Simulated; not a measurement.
# NiGd, LDA: a self-consistent calculation at fixed positions

Program: an electronic-structure code (development build), plane waves with its own PAW datasets. The cell is a known structure type with other elements put in, then strained and with its atoms displaced. It was generated, and needn't be a real material.

## Input

Lengths are in Å, energies in eV and positions fractional. Keys for the starting density, mixing and convergence are left out.

```yaml
crystal:
  lattice:
    - [3.377146, 0.001067, -0.00027]
    - [0.001067, 3.364364, 0.006444]
    - [-0.00027, 0.006444, 3.375793]
  atoms:
    - { symbol: Ni, position: [0.972991, 0.997441, 0.990323] }
    - { symbol: Gd, position: [0.495536, 0.476342, 0.519735] }
kpoints:
  mp_grid: { grid: [5, 5, 5], shift: [0.5, 0.5, 0.0] }
magnetization:
  spin_polarized: false
scf:
  occupations: { method: fermi_dirac, width: 0.0129 }
  lower_state_search: "off"
hamiltonian:
  pseudopotentials: { kind: paw }
  xc: lda
basis:
  ecutwfc: 420
```

## Result

- Free energy: -14893.6427 eV per cell, -7446.8214 eV per atom (its zero depends on the PAW datasets)
- Energy extrapolated to zero smearing: -14893.6262 eV per cell
- Valence electrons: 36
- k-points at the start of the run: 63
- Spin: not polarised

Electrons near each atom are the smooth valence density's integral over a sphere (radii in Å: Ni 1.38, Gd 1.40). The spheres may overlap, only waves up to 11 Å⁻¹ are summed, and the values aren't ionic charges.

| Atom | Electrons |
|---|---|
| Ni 1 | 17.52 |
| Gd 2 | 16.00 |

Long-wave Fourier components of the smooth valence density, as its integral over the cell times exp(-iG·r), in electrons:

| h k l | d, Å | Re | Im |
|---|---|---|---|
| 1 0 0 | 3.377 | 2.62 | 2.12 |
| 0 0 1 | 3.376 | 2.89 | 2.32 |
| 0 1 0 | 3.364 | 2.96 | -1.49 |
| 1 0 -1 | 2.388 | 20.1 | 2.56 |
| 0 1 1 | 2.388 | 20.3 | 1.13 |
| 1 0 1 | 2.387 | 19.9 | 1.94 |
| 1 1 0 | 2.384 | 19.9 | 3.67 |
| 1 -1 0 | 2.383 | 20.1 | 0.83 |
| 0 1 -1 | 2.378 | 19.9 | 1.70 |
| 1 1 1 | 1.950 | 3.52 | 2.15 |
| 1 -1 -1 | 1.949 | 3.78 | 0.92 |
| 1 1 -1 | 1.945 | 4.03 | -0.61 |
| 1 -1 1 | 1.944 | 3.78 | 3.70 |
| 2 0 0 | 1.689 | 13.2 | 3.25 |

This state isn't known to be the ground state.
